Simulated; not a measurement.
# SrPdSb3, r2SCAN with spin-orbit coupling: a self-consistent calculation at fixed positions

Program: an electronic-structure code (development build), plane waves with its own PAW datasets. The cell is a known structure type with other elements put in, at an estimated volume. It was generated, and needn't be a real material.

## Input

Lengths are in Å, energies in eV and positions fractional. Keys for the starting density, mixing and convergence are left out.

```yaml
crystal:
  lattice:
    - [0.0, 4.945389, 0.0]
    - [4.945389, 0.0, 0.0]
    - [2.472695, 2.472695, -5.797152]
  atoms:
    - { symbol: Sr, position: [0.0, 0.0, 0.0] }
    - { symbol: Pd, position: [0.642, 0.642, 0.716], spin: 1, spin_axis: [0.36523, 0.36523, -0.85628] }
    - { symbol: Sb, position: [0.745, 0.245, 0.51] }
    - { symbol: Sb, position: [0.245, 0.745, 0.51] }
    - { symbol: Sb, position: [0.409, 0.409, 0.182] }
kpoints:
  mp_grid: { grid: [4, 4, 3], shift: [0.5, 0.5, 0.0] }
magnetization:
  noncollinear: true
  spin_orbit: true
scf:
  occupations: { method: fermi_dirac }
hamiltonian:
  pseudopotentials: { kind: paw_fr }
  xc: r2scan
basis:
  ecutwfc: 500
```

## Result

- Free energy: -29996.6815 eV per cell, -5999.3363 eV per atom (its zero depends on the PAW datasets)
- Energy extrapolated to zero smearing: -29996.6334 eV per cell
- Valence electrons: 73
- k-points at the start of the run: 26
- Spin: spinor wavefunctions, with every site's spin moment under 0.01 μB

Electrons near each atom are the smooth valence density's integral over a sphere (radii in Å: Sr 1.40, Pd 1.40, Sb 1.40). The spheres may overlap, only waves up to 11 Å⁻¹ are summed, and the values aren't ionic charges.

| Atom | Electrons |
|---|---|
| Sr 1 | 7.94 |
| Pd 2 | 17.34 |
| Sb 3 | 13.05 |
| Sb 4 | 13.05 |
| Sb 5 | 13.12 |

Long-wave Fourier components of the smooth valence density, as its integral over the cell times exp(-iG·r), in electrons:

| h k l | d, Å | Re | Im |
|---|---|---|---|
| 0 0 1 | 5.797 | -15.8 | 5.60 |
| 0 1 1 | 4.549 | -12.5 | -5.23 |
| 1 0 1 | 4.549 | -12.5 | -5.23 |
| 0 1 0 | 4.549 | -12.4 | 5.23 |
| 1 0 0 | 4.549 | -12.4 | 5.23 |
| 1 -1 0 | 3.497 | 8.40 | 0.00 |
| 1 1 1 | 3.497 | 8.40 | 0.00 |
| 0 1 2 | 3.045 | 16.5 | 3.62 |
| 1 0 2 | 3.045 | 16.5 | 3.62 |
| 0 1 -1 | 3.045 | 16.5 | -3.62 |
| 1 0 -1 | 3.045 | 16.5 | -3.62 |
| 1 1 2 | 2.994 | 23.4 | 2.25 |
| 1 -1 1 | 2.994 | 23.4 | 2.26 |
| 1 -1 -1 | 2.994 | 23.4 | -2.26 |

This state isn't known to be the ground state.
